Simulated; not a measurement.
# Bi2In, revPBE with spin-orbit coupling: a self-consistent calculation at fixed positions

Program: an electronic-structure code (development build), plane waves with its own PAW datasets. The cell is a known structure type with other elements put in, then strained and with its atoms displaced. It was generated, and needn't be a real material.

## Input

Lengths are in Å, energies in eV and positions fractional. Keys for the starting density, mixing and convergence are left out.

```yaml
crystal:
  lattice:
    - [4.37129, -0.001486, 0.072416]
    - [-2.186932, 3.920014, 0.003017]
    - [0.077871, 0.048706, 4.789985]
  atoms:
    - { symbol: Bi, position: [0.335183, 0.674841, 0.506253] }
    - { symbol: Bi, position: [0.634244, 0.329856, 0.44323] }
    - { symbol: In, position: [0.992549, 0.990376, 0.974028] }
kpoints:
  mp_grid: { grid: [5, 5, 4], shift: [0.0, 0.0, 0.5] }
magnetization:
  noncollinear: true
  spin_orbit: true
scf:
  occupations: { method: fermi_dirac }
hamiltonian:
  pseudopotentials: { kind: paw_fr }
  xc: revpbe
basis:
  ecutwfc: 420
```

## Result

- Free energy: -30500.0997 eV per cell, -10166.6999 eV per atom (its zero depends on the PAW datasets)
- Energy extrapolated to zero smearing: -30500.0674 eV per cell
- Valence electrons: 43
- k-points at the start of the run: 50
- Spin: spinor wavefunctions, with every site's spin moment under 0.01 μB

Electrons near each atom are the smooth valence density's integral over a sphere (radii in Å: Bi 1.40, In 1.40). The spheres may overlap, only waves up to 11 Å⁻¹ are summed, and the values aren't ionic charges.

| Atom | Electrons |
|---|---|
| Bi 1 | 13.32 |
| Bi 2 | 13.32 |
| In 3 | 11.36 |

Long-wave Fourier components of the smooth valence density, as its integral over the cell times exp(-iG·r), in electrons:

| h k l | d, Å | Re | Im |
|---|---|---|---|
| 0 0 1 | 4.787 | -11.9 | -1.86 |
| 0 1 0 | 3.919 | -0.27 | 0.69 |
| 1 -1 0 | 3.818 | 0.43 | -1.08 |
| 1 0 0 | 3.815 | -2.58 | -0.69 |
| 0 1 1 | 3.063 | 12.0 | 2.36 |
| 1 0 1 | 3.041 | 18.9 | 4.58 |
| 1 -1 1 | 3.013 | 11.3 | 2.20 |
| 0 1 -1 | 3.003 | 17.4 | -2.51 |
| 1 -1 -1 | 2.958 | 16.8 | -1.76 |
| 1 0 -1 | 2.929 | 13.8 | -1.26 |
| 0 0 2 | 2.394 | 16.0 | 5.33 |
| 1 -2 0 | 2.243 | 16.2 | 0.93 |
| 1 1 0 | 2.241 | 16.1 | 1.45 |
| 2 -1 0 | 2.185 | 15.2 | 2.24 |

This state isn't known to be the ground state.
